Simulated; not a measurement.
# F6NbPb, PBE +U with spin-orbit coupling: a self-consistent calculation at fixed positions

Program: an electronic-structure code (development build), plane waves with its own PAW datasets. The cell is a known structure type with other elements put in, then strained and with its atoms displaced. It was generated, and needn't be a real material.

## Input

Lengths are in Å, energies in eV and positions fractional. Keys for the starting density, mixing and convergence are left out.

```yaml
crystal:
  lattice:
    - [5.256138, -0.001968, -0.007643]
    - [-2.629774, 4.535798, -0.018119]
    - [-2.635916, 1.488461, 5.017122]
  atoms:
    - { symbol: F, position: [0.242267, 0.084287, 0.79068] }
    - { symbol: F, position: [0.91366, 0.365506, 0.78661] }
    - { symbol: F, position: [0.629317, 0.767839, 0.7793] }
    - { symbol: F, position: [0.748809, 0.918299, 0.207786] }
    - { symbol: F, position: [0.097277, 0.628578, 0.212311] }
    - { symbol: F, position: [0.357743, 0.248657, 0.197932] }
    - { symbol: Nb, position: [0.486591, 0.503794, 0.48446], spin: 1, spin_axis: [0.78093, -0.30298, -0.54621] }
    - { symbol: Pb, position: [0.997363, 0.016904, 0.99839] }
kpoints:
  mp_grid: { grid: [4, 4, 4], shift: [0.0, 0.5, 0.5] }
magnetization:
  noncollinear: true
  spin_orbit: true
scf:
  occupations: { method: methfessel_paxton, width: 0.0172 }
hamiltonian:
  pseudopotentials: { kind: paw_fr }
  xc: pbe
  hubbard:
    projectors: all-electron-ortho-atomic
    sites: [{ species: Nb, l: d, u_eff: 3.35 }]
basis:
  ecutwfc: 420
```

## Result

- Free energy: -21342.9338 eV per cell, -2667.8667 eV per atom (its zero depends on the PAW datasets)
- Energy extrapolated to zero smearing: -21342.9338 eV per cell
- Valence electrons: 69
- k-points at the start of the run: 64
- Spin: spinor wavefunctions
- Total spin moment of the cell: about (2.9, -0.9, -0.1) μB

Electrons near each atom are the smooth valence density's integral over a sphere (radii in Å: F 0.96, Nb 1.40, Pb 1.40). The spheres may overlap, only waves up to 11 Å⁻¹ are summed, and the values aren't ionic charges. The spin moments are the program's own, under a smooth weight round each atom that overlaps its neighbours', so an atom can show some of a neighbour's spin and they needn't add up to the total.

| Atom | Electrons | Spin moment (x, y, z), μB |
|---|---|---|
| F 1 | 6.76 | 0.07, -0.02, 0.00 |
| F 2 | 6.83 | 0.06, -0.02, 0.00 |
| F 3 | 6.77 | 0.07, -0.02, 0.00 |
| F 4 | 6.79 | 0.08, -0.03, 0.00 |
| F 5 | 6.75 | 0.12, -0.04, 0.00 |
| F 6 | 6.84 | 0.09, -0.03, 0.00 |
| Nb 7 | 11.10 | 1.77, -0.56, -0.04 |
| Pb 8 | 13.33 | 0.01, 0.00, 0.00 |

Eigenvalues of the Hubbard occupation matrices (spin and orbital together):

- Nb 7 4d: 0.04 0.04 0.05 0.11 0.12 0.13 0.14 0.98 0.99 0.99

Long-wave Fourier components of the smooth valence density, as its integral over the cell times exp(-iG·r), in electrons:

| h k l | d, Å | Re | Im |
|---|---|---|---|
| 0 0 1 | 5.020 | 10.3 | -0.57 |
| 0 1 0 | 4.354 | 3.73 | -1.07 |
| 1 -1 -1 | 4.352 | 2.82 | 0.89 |
| 1 0 0 | 4.343 | 3.21 | -1.30 |
| 1 0 -1 | 3.905 | 21.5 | -0.86 |
| 1 -1 0 | 3.898 | 20.5 | 3.68 |
| 0 1 1 | 3.868 | 21.2 | -0.31 |
| 0 1 -1 | 2.911 | 12.1 | -3.06 |
| 1 -1 -2 | 2.897 | 11.8 | -0.58 |
| 1 0 1 | 2.889 | 10.9 | 0.75 |
| 2 -1 -1 | 2.628 | -2.31 | 1.32 |
| 1 -2 -1 | 2.621 | -2.43 | 1.74 |
| 1 1 0 | 2.620 | -2.24 | -0.19 |
| 1 0 -2 | 2.520 | -0.24 | -0.22 |

This state isn't known to be the ground state.
